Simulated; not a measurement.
# Rh4Sn4, PBE: a self-consistent calculation at fixed positions

Program: an electronic-structure code (development build), plane waves with its own PAW datasets. The cell is strained, with displaced atoms. It was generated, and needn't be a real material.

## Input

Lengths are in Å, energies in eV and positions fractional. Keys for the starting density, mixing and convergence are left out.

```yaml
crystal:
  lattice:
    - [5.243452, -0.017104, -0.026191]
    - [-0.017104, 5.171353, 0.071889]
    - [-0.026191, 0.071889, 5.107393]
  atoms:
    - { symbol: Rh, position: [0.093741, 0.098595, 0.112277] }
    - { symbol: Rh, position: [0.401087, 0.907029, 0.583601] }
    - { symbol: Rh, position: [0.582835, 0.425246, 0.887409] }
    - { symbol: Rh, position: [0.880502, 0.622518, 0.382409] }
    - { symbol: Sn, position: [0.403018, 0.410303, 0.40719] }
    - { symbol: Sn, position: [0.093158, 0.61888, 0.901477] }
    - { symbol: Sn, position: [0.898851, 0.105309, 0.589894] }
    - { symbol: Sn, position: [0.612736, 0.904986, 0.107796] }
kpoints:
  mp_grid: { grid: [4, 4, 4], shift: [0.5, 0.5, 0.0] }
magnetization:
  spin_polarized: false
scf:
  occupations: { method: fermi_dirac }
  lower_state_search: "off"
hamiltonian:
  pseudopotentials: { kind: paw }
  xc: pbe
basis:
  ecutwfc: 420
```

## Result

- Free energy: -49711.2543 eV per cell, -6213.9068 eV per atom (its zero depends on the PAW datasets)
- Energy extrapolated to zero smearing: -49711.2130 eV per cell
- Valence electrons: 124
- k-points at the start of the run: 32
- Spin: not polarised

Electrons near each atom are the smooth valence density's integral over a sphere (radii in Å: Rh 1.40, Sn 1.40). The spheres may overlap, only waves up to 11 Å⁻¹ are summed, and the values aren't ionic charges.

| Atom | Electrons |
|---|---|
| Rh 1 | 16.32 |
| Rh 2 | 16.34 |
| Rh 3 | 16.29 |
| Rh 4 | 16.42 |
| Sn 5 | 12.44 |
| Sn 6 | 12.40 |
| Sn 7 | 12.41 |
| Sn 8 | 12.52 |

Long-wave Fourier components of the smooth valence density, as the integral over the cell of the density times exp(-iG·r), in electrons:

| h k l | d, Å | Re | Im |
|---|---|---|---|
| 1 0 0 | 5.243 | -1.06 | 1.97 |
| 0 1 0 | 5.170 | 0.98 | 4.16 |
| 0 0 1 | 5.106 | -2.16 | -3.16 |
| 1 -1 0 | 3.693 | 6.44 | -5.71 |
| 0 1 1 | 3.684 | -0.97 | -6.64 |
| 1 0 -1 | 3.676 | 0.82 | 7.19 |
| 1 1 0 | 3.670 | 1.45 | -4.86 |
| 1 0 1 | 3.640 | 4.33 | -7.67 |
| 0 1 -1 | 3.583 | -3.56 | -0.47 |
| 1 -1 -1 | 3.031 | 4.84 | 14.7 |
| 1 1 1 | 2.998 | 4.18 | 17.9 |
| 1 1 -1 | 2.962 | 5.70 | -14.6 |
| 1 -1 1 | 2.955 | 6.13 | -14.7 |
| 2 0 0 | 2.622 | 20.6 | 1.42 |

This state isn't known to be the ground state.
